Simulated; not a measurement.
# Rb2V2Cr2O8, PBE +U: a self-consistent calculation at fixed positions

Program: an electronic-structure code (development build), plane waves with its own PAW datasets. The cell is a known structure type with other elements put in, then strained and with its atoms displaced. It was generated, and needn't be a real material.

## Input

Lengths are in Å, energies in eV and positions fractional. Keys for the starting density, mixing and convergence are left out.

```yaml
crystal:
  lattice:
    - [5.577989, -0.047727, -0.014537]
    - [-2.830327, 4.820915, 0.010406]
    - [-0.024396, 0.00608, 9.034157]
  atoms:
    - { symbol: Rb, position: [0.025962, 0.012773, 0.991711] }
    - { symbol: Rb, position: [0.996416, 0.00145, 0.493402] }
    - { symbol: V, position: [0.334864, 0.674074, 0.175688] }
    - { symbol: V, position: [0.667953, 0.341579, 0.691341] }
    - { symbol: Cr, position: [0.320397, 0.651864, 0.790352] }
    - { symbol: Cr, position: [0.675373, 0.342177, 0.293881] }
    - { symbol: O, position: [0.338965, 0.671433, 0.964361] }
    - { symbol: O, position: [0.686219, 0.3397, 0.469485] }
    - { symbol: O, position: [0.401123, 0.36638, 0.236082] }
    - { symbol: O, position: [0.633206, 0.036577, 0.236573] }
    - { symbol: O, position: [0.965474, 0.603393, 0.239123] }
    - { symbol: O, position: [0.35989, 0.392449, 0.736681] }
    - { symbol: O, position: [0.018211, 0.612905, 0.736685] }
    - { symbol: O, position: [0.609753, 0.977165, 0.732691] }
kpoints:
  mp_grid: { grid: [4, 4, 2], shift: [0.0, 0.0, 0.0] }
magnetization:
  spin_polarized: true
scf:
  occupations: { method: gaussian, width: 0.0898 }
hamiltonian:
  pseudopotentials: { kind: paw }
  xc: pbe
  hubbard:
    projectors: all-electron-ortho-atomic
    sites:
      - { species: Cr, l: d, u_eff: 1.19 }
      - { species: V, l: d, u_eff: 6.47 }
basis:
  ecutwfc: 420
```

## Result

- Free energy: -23649.6772 eV per cell, -1689.2627 eV per atom (its zero depends on the PAW datasets)
- Energy extrapolated to zero smearing: -23649.6751 eV per cell
- Valence electrons: 120
- k-points at the start of the run: 20
- Spin: collinear
- Total spin moment of the cell: about 0.0 μB

Electrons near each atom are the smooth valence density's integral over a sphere (radii in Å: Rb 1.40, V 1.40, Cr 1.40, O 0.95). The spheres may overlap, only waves up to 11 Å⁻¹ are summed, and the values aren't ionic charges. The spin moments are the program's own, from other spheres that don't overlap.

| Atom | Electrons | Spin moment, μB |
|---|---|---|
| Rb 1 | 7.46 | 0.00 |
| Rb 2 | 7.46 | 0.00 |
| V 3 | 12.63 | 1.99 |
| V 4 | 12.84 | -1.59 |
| Cr 5 | 16.78 | -1.12 |
| Cr 6 | 17.09 | 0.80 |
| O 7 | 5.92 | -0.04 |
| O 8 | 5.87 | 0.04 |
| O 9 | 5.77 | -0.01 |
| O 10 | 5.79 | -0.03 |
| O 11 | 5.86 | -0.01 |
| O 12 | 5.84 | 0.01 |
| O 13 | 5.89 | 0.02 |
| O 14 | 5.74 | 0.02 |

Long-wave Fourier components of the smooth valence density, as its integral over the cell times exp(-iG·r), in electrons:

| h k l | d, Å | Re | Im |
|---|---|---|---|
| 0 0 1 | 9.034 | 0.57 | 0.79 |
| 1 -1 0 | 4.858 | -20.5 | -0.45 |
| 0 1 0 | 4.796 | -21.8 | -1.10 |
| 1 0 0 | 4.786 | -18.1 | 0.05 |
| 0 0 2 | 4.517 | -43.1 | -3.87 |
| 1 -1 -1 | 4.288 | 8.67 | 19.4 |
| 1 -1 1 | 4.269 | -8.84 | 20.2 |
| 0 1 1 | 4.239 | -6.35 | 18.4 |
| 1 0 -1 | 4.236 | -9.76 | -22.8 |
| 0 1 -1 | 4.234 | 6.76 | 21.6 |
| 1 0 1 | 4.222 | 7.35 | -21.8 |
| 1 -1 -2 | 3.317 | 22.5 | -0.31 |
| 1 -1 2 | 3.299 | 24.5 | 2.44 |
| 1 0 -2 | 3.291 | 23.6 | -3.97 |

This state isn't known to be the ground state.
